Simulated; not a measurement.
# Ag2As4Ce2, PBE +U: a self-consistent calculation at fixed positions

Program: an electronic-structure code (development build), plane waves with its own PAW datasets. The cell is strained, with displaced atoms. It was generated, and needn't be a real material.

## Input

Lengths are in Å, energies in eV and positions fractional. Keys for the starting density, mixing and convergence are left out.

```yaml
crystal:
  lattice:
    - [4.151451, 0.072151, -0.084767]
    - [0.072151, 4.231536, -0.002657]
    - [-0.218819, -0.006858, 10.540757]
  atoms:
    - { symbol: Ag, position: [0.738961, 0.267309, 0.01589] }
    - { symbol: Ag, position: [0.245056, 0.732274, 0.012147] }
    - { symbol: As, position: [0.232769, 0.243392, 0.180142] }
    - { symbol: As, position: [0.742802, 0.738426, 0.826038] }
    - { symbol: Ce, position: [0.231474, 0.241528, 0.736893], spin: 1.0 }
    - { symbol: Ce, position: [0.724154, 0.755169, 0.271977], spin: 1.0 }
    - { symbol: As, position: [0.739688, 0.276059, 0.494462] }
    - { symbol: As, position: [0.220959, 0.747042, 0.498391] }
kpoints:
  mp_grid: { grid: [4, 4, 2], shift: [0.5, 0.5, 0.0] }
magnetization:
  spin_polarized: true
scf:
  occupations: { method: fermi_dirac }
hamiltonian:
  pseudopotentials: { kind: paw }
  xc: pbe
  hubbard:
    projectors: all-electron-ortho-atomic
    sites: [{ species: Ce, l: f, u_eff: 4.52 }]
basis:
  ecutwfc: 420
```

## Result

- Free energy: -47761.3226 eV per cell, -5970.1653 eV per atom (its zero depends on the PAW datasets)
- Energy extrapolated to zero smearing: -47761.2660 eV per cell
- Valence electrons: 122
- k-points at the start of the run: 16
- Spin: collinear
- Total spin moment of the cell: about 2.0 μB

Electrons near each atom are the smooth valence density's integral over a sphere (radii in Å: Ag 1.40, As 1.40, Ce 1.40). The spheres may overlap, only waves up to 11 Å⁻¹ are summed, and the values aren't ionic charges. The spin moments are the program's own, from other spheres that don't overlap.

| Atom | Electrons | Spin moment, μB |
|---|---|---|
| Ag 1 | 18.10 | 0.00 |
| Ag 2 | 18.08 | 0.00 |
| As 3 | 14.13 | -0.01 |
| As 4 | 14.05 | -0.01 |
| Ce 5 | 9.26 | 0.99 |
| Ce 6 | 9.31 | 0.98 |
| As 7 | 13.86 | -0.01 |
| As 8 | 13.86 | -0.01 |

Long-wave Fourier components of the smooth valence density, as its integral over the cell times exp(-iG·r), in electrons:

| h k l | d, Å | Re | Im |
|---|---|---|---|
| 0 0 1 | 10.534 | 18.0 | -4.05 |
| 0 0 2 | 5.267 | 25.9 | -3.06 |
| 0 1 0 | 4.230 | -5.32 | 0.18 |
| 1 0 0 | 4.147 | 1.24 | 0.19 |
| 0 1 -1 | 3.925 | 7.23 | 0.61 |
| 0 1 1 | 3.925 | -9.95 | -0.81 |
| 1 0 -1 | 3.914 | 5.86 | -0.42 |
| 1 0 1 | 3.806 | -9.10 | 0.10 |
| 0 0 3 | 3.511 | -12.9 | -7.82 |
| 1 0 -2 | 3.325 | 19.7 | 2.27 |
| 0 1 -2 | 3.298 | 14.2 | 1.65 |
| 0 1 2 | 3.298 | -24.4 | 0.46 |
| 1 0 2 | 3.195 | -18.1 | -0.70 |
| 1 1 0 | 3.013 | 16.1 | -1.76 |

This state isn't known to be the ground state. An open f shell has many self-consistent states, and a run often ends in a higher one.
